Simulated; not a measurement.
# Tb3In3Dy3, PBE: a self-consistent calculation at fixed positions

Program: an electronic-structure code (development build), plane waves with its own PAW datasets. The cell is a known structure type with other elements put in, at an estimated volume. It was generated, and needn't be a real material.

## Input

Lengths are in Å, energies in eV and positions fractional. Keys for the starting density, mixing and convergence are left out.

```yaml
crystal:
  lattice:
    - [4.039926, 6.997357, 0.0]
    - [-4.039926, 6.997357, 0.0]
    - [0.0, 0.0, 4.217078]
  atoms:
    - { symbol: Tb, position: [0.59278, 0.40722, 0.5] }
    - { symbol: Tb, position: [0.40722, 0.0, 0.5] }
    - { symbol: Tb, position: [0.0, 0.59278, 0.5] }
    - { symbol: In, position: [0.2555, 0.7445, 0.0] }
    - { symbol: In, position: [0.7445, 0.0, 0.0] }
    - { symbol: In, position: [0.0, 0.2555, 0.0] }
    - { symbol: Dy, position: [0.0, 0.0, 0.5] }
    - { symbol: Dy, position: [0.3333, 0.3334, 0.0] }
    - { symbol: Dy, position: [0.6667, 0.6666, 0.0] }
kpoints:
  mp_grid: { grid: [3, 3, 4], shift: [0.0, 0.0, 0.0] }
magnetization:
  spin_polarized: false
scf:
  occupations: { method: fermi_dirac }
  lower_state_search: "off"
hamiltonian:
  pseudopotentials: { kind: paw }
  xc: pbe
basis:
  ecutwfc: 420
```

## Result

- Free energy: -78416.5259 eV per cell, -8712.9473 eV per atom (its zero depends on the PAW datasets)
- Energy extrapolated to zero smearing: -78414.3206 eV per cell
- Valence electrons: 156
- k-points at the start of the run: 12
- Spin: not polarised

Electrons near each atom are the smooth valence density's integral over a sphere (radii in Å: Tb 1.40, In 1.40, Dy 1.40). The spheres may overlap, only waves up to 11 Å⁻¹ are summed, and the values aren't ionic charges.

| Atom | Electrons |
|---|---|
| Tb 1 | 16.93 |
| Tb 2 | 16.93 |
| Tb 3 | 16.93 |
| In 4 | 11.61 |
| In 5 | 11.61 |
| In 6 | 11.61 |
| Dy 7 | 18.12 |
| Dy 8 | 18.08 |
| Dy 9 | 18.08 |

Long-wave Fourier components of the smooth valence density, as its integral over the cell times exp(-iG·r), in electrons:

| h k l | d, Å | Re | Im |
|---|---|---|---|
| 0 1 0 | 6.997 | -0.62 | 0.00 |
| 1 0 0 | 6.997 | -0.60 | 0.00 |
| 1 1 0 | 6.997 | -0.60 | 0.00 |
| 0 0 1 | 4.217 | 1.30 | 0.00 |
| 1 2 0 | 4.040 | 17.3 | -8.79 |
| 1 -1 0 | 4.040 | 17.3 | -8.79 |
| 2 1 0 | 4.040 | 17.3 | 8.79 |
| 0 1 1 | 3.612 | -11.4 | 0.00 |
| 0 1 -1 | 3.612 | -11.4 | 0.00 |
| 1 0 1 | 3.612 | -11.4 | 0.00 |
| 1 0 -1 | 3.612 | -11.4 | 0.00 |
| 1 1 1 | 3.612 | -11.4 | 0.00 |
| 1 1 -1 | 3.612 | -11.4 | 0.00 |
| 0 2 0 | 3.499 | 14.7 | 0.00 |

This state isn't known to be the ground state.
